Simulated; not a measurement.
# Zn2K2Sb2, a composed functional: a self-consistent calculation at fixed positions

Program: an electronic-structure code (development build), plane waves with its own PAW datasets. The cell is a crystal's, with a point defect. It was generated, and needn't be a real material.

## Input

Lengths are in Å, energies in eV and positions fractional. Keys for the starting density, mixing and convergence are left out.

```yaml
crystal:
  lattice:
    - [4.551511, -0.011839, -0.012408]
    - [-2.286009, 4.009004, 0.000379]
    - [-0.028697, -0.015556, 10.548293]
  atoms:
    - { symbol: Zn, position: [0.013261, 0.000499, 0.991214] }
    - { symbol: K, position: [0.019764, 0.99832, 0.484853] }
    - { symbol: K, position: [0.3241, 0.649336, 0.751071] }
    - { symbol: Zn, position: [0.613019, 0.277704, 0.250758] }
    - { symbol: Sb, position: [0.35293, 0.701708, 0.247295] }
    - { symbol: Sb, position: [0.662443, 0.302209, 0.74386] }
kpoints:
  mp_grid: { grid: [5, 5, 2], shift: [0.5, 0.0, 0.0] }
magnetization:
  spin_polarized: false
scf:
  occupations: { method: cold, width: 0.0779 }
  lower_state_search: "off"
hamiltonian:
  pseudopotentials: { kind: paw }
  xc: { exchange: r2scan, correlation: pbe }
basis:
  ecutwfc: 500
```

## Result

- Free energy: -22728.8020 eV per cell, -3788.1337 eV per atom (its zero depends on the PAW datasets)
- Energy extrapolated to zero smearing: -22728.8032 eV per cell
- Valence electrons: 72
- k-points at the start of the run: 26
- Spin: not polarised

Electrons near each atom are the smooth valence density's integral over a sphere (radii in Å: Zn 1.40, K 1.40, Sb 1.40). The spheres may overlap, only waves up to 11 Å⁻¹ are summed, and the values aren't ionic charges.

| Atom | Electrons |
|---|---|
| Zn 1 | 10.71 |
| K 2 | 7.84 |
| K 3 | 8.21 |
| Zn 4 | 11.23 |
| Sb 5 | 13.19 |
| Sb 6 | 13.23 |

Long-wave Fourier components of the smooth valence density, as the integral over the cell of the density times exp(-iG·r), in electrons:

| h k l | d, Å | Re | Im |
|---|---|---|---|
| 0 0 1 | 10.548 | 2.91 | -3.28 |
| 0 0 2 | 5.274 | -25.1 | 1.38 |
| 0 1 0 | 4.003 | 3.73 | -4.40 |
| 1 -1 0 | 3.966 | -5.31 | -3.90 |
| 1 0 0 | 3.948 | -6.54 | -0.14 |
| 0 1 -1 | 3.746 | -2.61 | 2.71 |
| 0 1 1 | 3.739 | 9.48 | -1.60 |
| 1 -1 -1 | 3.716 | 0.33 | -0.89 |
| 1 -1 1 | 3.708 | 6.82 | 2.07 |
| 1 0 -1 | 3.705 | 9.47 | -5.82 |
| 1 0 1 | 3.690 | -2.37 | 4.59 |
| 0 0 3 | 3.516 | 4.25 | 3.31 |
| 0 1 -2 | 3.193 | 24.6 | 1.97 |
| 0 1 2 | 3.184 | 23.8 | 6.42 |

This state isn't known to be the ground state.
